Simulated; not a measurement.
# Cd4P6Br2Hg, PBE: a self-consistent calculation at fixed positions

Program: an electronic-structure code (development build), plane waves with its own PAW datasets. The cell is a crystal's, with a point defect. It was generated, and needn't be a real material.

## Input

Lengths are in Å, energies in eV and positions fractional. Keys for the starting density, mixing and convergence are left out.

```yaml
crystal:
  lattice:
    - [4.002149, 4.516937, 0.079574]
    - [4.186414, -4.680703, -0.119496]
    - [1.402345, -0.189684, -7.732831]
  atoms:
    - { symbol: Cd, position: [0.11765, 0.830194, 0.005145] }
    - { symbol: Cd, position: [0.863958, 0.139185, 0.465595] }
    - { symbol: Cd, position: [0.632562, 0.384598, 0.920503] }
    - { symbol: Cd, position: [0.372764, 0.64479, 0.405756] }
    - { symbol: P, position: [0.138024, 0.081187, 0.679323] }
    - { symbol: P, position: [0.072645, 0.16395, 0.20408] }
    - { symbol: P, position: [0.051115, 0.462763, 0.992036] }
    - { symbol: P, position: [0.454385, 0.03496, 0.488607] }
    - { symbol: P, position: [0.397491, 0.337092, 0.193704] }
    - { symbol: P, position: [0.295605, 0.407367, 0.717215] }
    - { symbol: Br, position: [0.62406, 0.836578, 0.924513] }
    - { symbol: Br, position: [0.852286, 0.632159, 0.416328] }
    - { symbol: Hg, position: [0.752826, 0.859322, 0.224283] }
kpoints:
  mp_grid: { grid: [3, 3, 3], shift: [0.5, 0.0, 0.5] }
magnetization:
  spin_polarized: false
scf:
  occupations: { method: fermi_dirac }
  lower_state_search: "off"
hamiltonian:
  pseudopotentials: { kind: paw }
  xc: pbe
basis:
  ecutwfc: 420
```

## Result

- Free energy: -56926.6940 eV per cell, -4378.9765 eV per atom (its zero depends on the PAW datasets)
- Energy extrapolated to zero smearing: -56926.6245 eV per cell
- Valence electrons: 144
- k-points at the start of the run: 14
- Spin: not polarised

Electrons near each atom are the smooth valence density's integral over a sphere (radii in Å: Cd 1.40, P 1.39, Br 1.40, Hg 1.40). The spheres may overlap, only waves up to 11 Å⁻¹ are summed, and the values aren't ionic charges.

| Atom | Electrons |
|---|---|
| Cd 1 | 18.85 |
| Cd 2 | 19.02 |
| Cd 3 | 18.77 |
| Cd 4 | 18.78 |
| P 5 | 4.55 |
| P 6 | 4.96 |
| P 7 | 4.55 |
| P 8 | 4.37 |
| P 9 | 4.58 |
| P 10 | 4.41 |
| Br 11 | 6.12 |
| Br 12 | 6.66 |
| Hg 13 | 19.20 |

Long-wave Fourier components of the smooth valence density, as its integral over the cell times exp(-iG·r), in electrons:

| h k l | d, Å | Re | Im |
|---|---|---|---|
| 0 0 1 | 7.721 | 4.41 | -24.6 |
| 0 1 0 | 6.150 | 6.15 | 14.3 |
| 1 0 0 | 5.960 | 1.76 | 14.7 |
| 0 1 1 | 5.259 | 15.4 | -2.42 |
| 1 0 1 | 4.984 | 9.88 | -3.89 |
| 1 -1 0 | 4.593 | 11.6 | 11.7 |
| 1 0 -1 | 4.490 | -6.64 | 3.85 |
| 0 1 -1 | 4.460 | -25.3 | 18.6 |
| 1 1 0 | 4.024 | 36.1 | 9.69 |
| 1 -1 -1 | 4.023 | -20.9 | -35.7 |
| 1 -1 1 | 3.876 | 26.3 | -54.6 |
| 1 1 1 | 3.868 | 7.80 | 13.5 |
| 0 0 2 | 3.860 | 30.9 | 29.3 |
| 0 1 2 | 3.548 | -4.00 | -19.5 |

This state isn't known to be the ground state.
